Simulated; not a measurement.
# Y4As4Se4, r2SCAN: a self-consistent calculation at fixed positions

Program: an electronic-structure code (development build), plane waves with its own PAW datasets. The cell is a known structure type with other elements put in, at an estimated volume. It was generated, and needn't be a real material.

## Input

Lengths are in Å, energies in eV and positions fractional. Keys for the starting density, mixing and convergence are left out.

```yaml
crystal:
  lattice:
    - [7.276699, 0.0, 0.0]
    - [0.0, 3.899214, 0.0]
    - [0.0, 0.0, 9.543383]
  atoms:
    - { symbol: "Y", position: [0.22726, 0.25, 0.34182] }
    - { symbol: "Y", position: [0.27274, 0.75, 0.84182] }
    - { symbol: "Y", position: [0.72726, 0.25, 0.15818] }
    - { symbol: "Y", position: [0.77274, 0.75, 0.65818] }
    - { symbol: As, position: [0.09371, 0.25, 0.03897] }
    - { symbol: As, position: [0.40629, 0.75, 0.53897] }
    - { symbol: As, position: [0.59371, 0.25, 0.46103] }
    - { symbol: As, position: [0.90629, 0.75, 0.96103] }
    - { symbol: Se, position: [0.08757, 0.25, 0.6491] }
    - { symbol: Se, position: [0.41243, 0.75, 0.1491] }
    - { symbol: Se, position: [0.58757, 0.25, 0.8509] }
    - { symbol: Se, position: [0.91243, 0.75, 0.3509] }
kpoints:
  mp_grid: { grid: [3, 5, 2], shift: [0.5, 0.5, 0.5] }
magnetization:
  spin_polarized: false
scf:
  occupations: { method: fermi_dirac }
  lower_state_search: "off"
hamiltonian:
  pseudopotentials: { kind: paw }
  xc: r2scan
total_charge: -1
basis:
  ecutwfc: 500
```

## Result

- Free energy: -56817.1388 eV per cell, -4734.7616 eV per atom (its zero depends on the PAW datasets)
- Energy extrapolated to zero smearing: -56817.0980 eV per cell
- Valence electrons: 169
- k-points at the start of the run: 6
- Spin: not polarised

Electrons near each atom are the smooth valence density's integral over a sphere (radii in Å: Y 1.40, As 1.40, Se 1.40). The spheres may overlap, only waves up to 11 Å⁻¹ are summed, and the values aren't ionic charges.

| Atom | Electrons |
|---|---|
| Y 1 | 8.85 |
| Y 2 | 8.85 |
| Y 3 | 8.85 |
| Y 4 | 8.85 |
| As 5 | 14.29 |
| As 6 | 14.29 |
| As 7 | 14.29 |
| As 8 | 14.29 |
| Se 9 | 15.18 |
| Se 10 | 15.18 |
| Se 11 | 15.18 |
| Se 12 | 15.18 |

Long-wave Fourier components of the smooth valence density, as its integral over the cell times exp(-iG·r), in electrons:

| h k l | d, Å | Re | Im |
|---|---|---|---|
| 1 0 1 | 5.787 | 11.3 | 0.00 |
| 1 0 -1 | 5.787 | 11.3 | 0.00 |
| 0 0 2 | 4.772 | 15.6 | 0.00 |
| 1 0 2 | 3.990 | -12.9 | 0.00 |
| 1 0 -2 | 3.990 | 12.9 | 0.00 |
| 2 0 0 | 3.638 | 15.2 | 0.00 |
| 0 1 1 | 3.610 | 7.25 | 0.00 |
| 0 1 -1 | 3.610 | -7.25 | 0.00 |
| 2 0 1 | 3.400 | 18.6 | 0.00 |
| 2 0 -1 | 3.400 | -18.6 | 0.00 |
| 1 1 1 | 3.234 | 3.48 | 0.00 |
| 1 1 -1 | 3.234 | 3.48 | 0.00 |
| 1 -1 1 | 3.234 | -3.48 | 0.00 |
| 1 -1 -1 | 3.234 | -3.48 | 0.00 |

This state isn't known to be the ground state.
